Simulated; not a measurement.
# F6SrVRb2, a composed functional: a self-consistent calculation at fixed positions

Program: an electronic-structure code (development build), plane waves with its own PAW datasets. The cell is a known structure type with other elements put in, at an estimated volume. It was generated, and needn't be a real material.

## Input

Lengths are in Å, energies in eV and positions fractional. Keys for the starting density, mixing and convergence are left out.

```yaml
crystal:
  lattice:
    - [0.0, 4.290212, 4.290212]
    - [4.290212, 0.0, 4.290212]
    - [4.290212, 4.290212, 0.0]
  atoms:
    - { symbol: F, position: [0.77, 0.23, 0.23] }
    - { symbol: F, position: [0.23, 0.77, 0.23] }
    - { symbol: F, position: [0.23, 0.77, 0.77] }
    - { symbol: F, position: [0.77, 0.23, 0.77] }
    - { symbol: F, position: [0.23, 0.23, 0.77] }
    - { symbol: F, position: [0.77, 0.77, 0.23] }
    - { symbol: Sr, position: [0.5, 0.5, 0.5] }
    - { symbol: V, position: [0.0, 0.0, 0.0] }
    - { symbol: Rb, position: [0.25, 0.25, 0.25] }
    - { symbol: Rb, position: [0.75, 0.75, 0.75] }
kpoints:
  mp_grid: { grid: [2, 2, 2], shift: [0, 0, 0] }
magnetization:
  spin_polarized: false
scf:
  occupations: { method: fermi_dirac }
hamiltonian:
  pseudopotentials: { kind: paw }
  xc: { preset: r2scan0, exx: 0.244 }
basis:
  ecutwfc: 500
```

## Result

The hybrid ran on the mesh above. Its free energy and density were then corrected to a 4×4×4 mesh, by adding the change that an r2SCAN run showed between the two meshes.

- Free energy: -17893.5132 eV per cell, -1789.3513 eV per atom (its zero depends on the PAW datasets)
- Valence electrons: 83
- k-points at the start of the run: 3
- Spin: not polarised

Electrons near each atom are the smooth valence density's integral over a sphere (radii in Å: F 0.96, Sr 1.40, V 1.40, Rb 1.40). The spheres may overlap, only waves up to 11 Å⁻¹ are summed, and the values aren't ionic charges.

| Atom | Electrons |
|---|---|
| F 1 | 6.80 |
| F 2 | 6.80 |
| F 3 | 6.80 |
| F 4 | 6.80 |
| F 5 | 6.80 |
| F 6 | 6.80 |
| Sr 7 | 8.23 |
| V 8 | 12.93 |
| Rb 9 | 7.46 |
| Rb 10 | 7.46 |

Long-wave Fourier components of the smooth valence density, as its integral over the cell times exp(-iG·r), in electrons:

| h k l | d, Å | Re | Im |
|---|---|---|---|
| 0 0 1 | 4.954 | 8.51 | 0.00 |
| 0 1 0 | 4.954 | 8.51 | 0.00 |
| 1 0 0 | 4.954 | 8.51 | 0.00 |
| 1 1 1 | 4.954 | 8.51 | 0.00 |
| 0 1 1 | 4.290 | 18.0 | 0.00 |
| 1 0 1 | 4.290 | 18.0 | 0.00 |
| 1 1 0 | 4.290 | 18.0 | 0.00 |
| 0 1 -1 | 3.034 | 11.1 | 0.00 |
| 1 0 -1 | 3.034 | 11.1 | 0.00 |
| 1 1 2 | 3.034 | 11.1 | 0.00 |
| 1 2 1 | 3.034 | 11.1 | 0.00 |
| 1 -1 0 | 3.034 | 11.1 | 0.00 |
| 2 1 1 | 3.034 | 11.1 | 0.00 |
| 0 1 2 | 2.587 | 2.43 | 0.00 |

This state isn't known to be the ground state.
